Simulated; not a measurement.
# Sr4Te3, PBE: a self-consistent calculation at fixed positions

Program: an electronic-structure code (development build), plane waves with its own PAW datasets. The cell is a crystal's, with a point defect. It was generated, and needn't be a real material.

## Input

Lengths are in Å, energies in eV and positions fractional. Keys for the starting density, mixing and convergence are left out.

```yaml
crystal:
  lattice:
    - [-3.289432, 0.00518, 3.311757]
    - [3.235148, -6.497865, 3.247114]
    - [3.292998, 6.566073, 3.325681]
  atoms:
    - { symbol: Sr, position: [0.973308, 0.008394, 0.018085] }
    - { symbol: Sr, position: [0.923663, 0.47091, 0.479464] }
    - { symbol: Sr, position: [0.464878, 0.976829, 0.480228] }
    - { symbol: Sr, position: [0.529835, 0.480784, 0.980736] }
    - { symbol: Te, position: [0.964379, 0.26529, 0.797002] }
    - { symbol: Te, position: [0.982455, 0.745305, 0.24215] }
    - { symbol: Te, position: [0.499509, 0.235879, 0.2441] }
kpoints:
  mp_grid: { grid: [4, 3, 3], shift: [0.5, 0.0, 0.5] }
magnetization:
  spin_polarized: false
scf:
  occupations: { method: fermi_dirac }
  lower_state_search: "off"
hamiltonian:
  pseudopotentials: { kind: paw }
  xc: pbe
basis:
  ecutwfc: 420
```

## Result

- Free energy: -35125.4125 eV per cell, -5017.9161 eV per atom (its zero depends on the PAW datasets)
- Energy extrapolated to zero smearing: -35125.3566 eV per cell
- Valence electrons: 88
- k-points at the start of the run: 18
- Spin: not polarised

Electrons near each atom are the smooth valence density's integral over a sphere (radii in Å: Sr 1.40, Te 1.40). The spheres may overlap, only waves up to 11 Å⁻¹ are summed, and the values aren't ionic charges.

| Atom | Electrons |
|---|---|
| Sr 1 | 8.06 |
| Sr 2 | 8.02 |
| Sr 3 | 8.00 |
| Sr 4 | 8.12 |
| Te 5 | 14.30 |
| Te 6 | 14.26 |
| Te 7 | 14.31 |

Long-wave Fourier components of the smooth valence density, as its integral over the cell times exp(-iG·r), in electrons:

| h k l | d, Å | Re | Im |
|---|---|---|---|
| 0 0 1 | 7.609 | 5.59 | -17.2 |
| 0 1 0 | 7.504 | -0.46 | -16.1 |
| 0 1 -1 | 6.531 | -13.9 | -1.05 |
| 1 0 0 | 4.668 | 11.6 | 8.25 |
| 0 1 1 | 4.631 | 11.6 | -7.97 |
| 1 0 1 | 3.991 | 3.00 | 11.1 |
| 1 1 0 | 3.971 | 0.54 | 5.91 |
| 1 0 -1 | 3.967 | 5.03 | -7.99 |
| 0 1 -2 | 3.963 | -6.65 | 11.7 |
| 1 -1 0 | 3.956 | -3.87 | -14.8 |
| 0 2 -1 | 3.918 | 0.78 | -13.0 |
| 0 0 2 | 3.804 | -9.46 | 7.40 |
| 1 -1 1 | 3.801 | -11.4 | 1.89 |
| 1 1 -1 | 3.794 | -10.9 | -1.73 |

This state isn't known to be the ground state.
